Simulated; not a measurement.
# Se4In2Cl, r2SCAN: a self-consistent calculation at fixed positions

Program: an electronic-structure code (development build), plane waves with its own PAW datasets. The cell is a known structure type with other elements put in, at an estimated volume. It was generated, and needn't be a real material.

## Input

Lengths are in Å, energies in eV and positions fractional. Keys for the starting density, mixing and convergence are left out.

```yaml
crystal:
  lattice:
    - [0.0, 5.900184, 0.0]
    - [5.900184, 0.0, 0.0]
    - [2.950092, 2.950092, -5.899151]
  atoms:
    - { symbol: Se, position: [0.35, 0.39, 0.74] }
    - { symbol: Se, position: [0.61, 0.09, 0.26] }
    - { symbol: Se, position: [0.91, 0.87, 0.74] }
    - { symbol: Se, position: [0.13, 0.65, 0.26] }
    - { symbol: In, position: [0.75, 0.25, 0.5] }
    - { symbol: Cl, position: [0.0, 0.0, 0.0] }
    - { symbol: In, position: [0.5, 0.5, 0.0] }
kpoints:
  mp_grid: { grid: [4, 4, 3], shift: [0.0, 0.0, 0.5] }
magnetization:
  spin_polarized: false
scf:
  occupations: { method: fermi_dirac }
  lower_state_search: "off"
hamiltonian:
  pseudopotentials: { kind: paw }
  xc: r2scan
basis:
  ecutwfc: 500
```

## Result

- Free energy: -34219.5833 eV per cell, -4888.5119 eV per atom (its zero depends on the PAW datasets)
- Energy extrapolated to zero smearing: -34219.4687 eV per cell
- Valence electrons: 97
- k-points at the start of the run: 26
- Spin: not polarised

Electrons near each atom are the smooth valence density's integral over a sphere (radii in Å: Se 1.40, In 1.40, Cl 1.28). The spheres may overlap, only waves up to 11 Å⁻¹ are summed, and the values aren't ionic charges.

| Atom | Electrons |
|---|---|
| Se 1 | 14.92 |
| Se 2 | 14.92 |
| Se 3 | 14.92 |
| Se 4 | 14.92 |
| In 5 | 11.41 |
| Cl 6 | 6.19 |
| In 7 | 11.41 |

Long-wave Fourier components of the smooth valence density, as its integral over the cell times exp(-iG·r), in electrons:

| h k l | d, Å | Re | Im |
|---|---|---|---|
| 0 0 1 | 5.899 | 2.12 | 0.00 |
| 0 1 0 | 5.277 | -2.63 | -5.35 |
| 0 1 1 | 5.277 | -2.63 | 5.35 |
| 1 0 0 | 5.277 | -2.63 | 5.35 |
| 1 0 1 | 5.277 | -2.63 | -5.35 |
| 1 1 1 | 4.172 | 4.13 | 0.00 |
| 1 -1 0 | 4.172 | 4.12 | 0.00 |
| 1 1 0 | 3.406 | 20.6 | 45.9 |
| 1 1 2 | 3.406 | 20.6 | -45.9 |
| 1 -1 1 | 3.406 | 20.6 | 45.9 |
| 1 -1 -1 | 3.406 | 20.6 | -45.9 |
| 0 1 2 | 3.272 | -6.38 | -11.6 |
| 0 1 -1 | 3.272 | -6.38 | 11.6 |
| 1 0 2 | 3.272 | -6.38 | 11.6 |

This state isn't known to be the ground state.
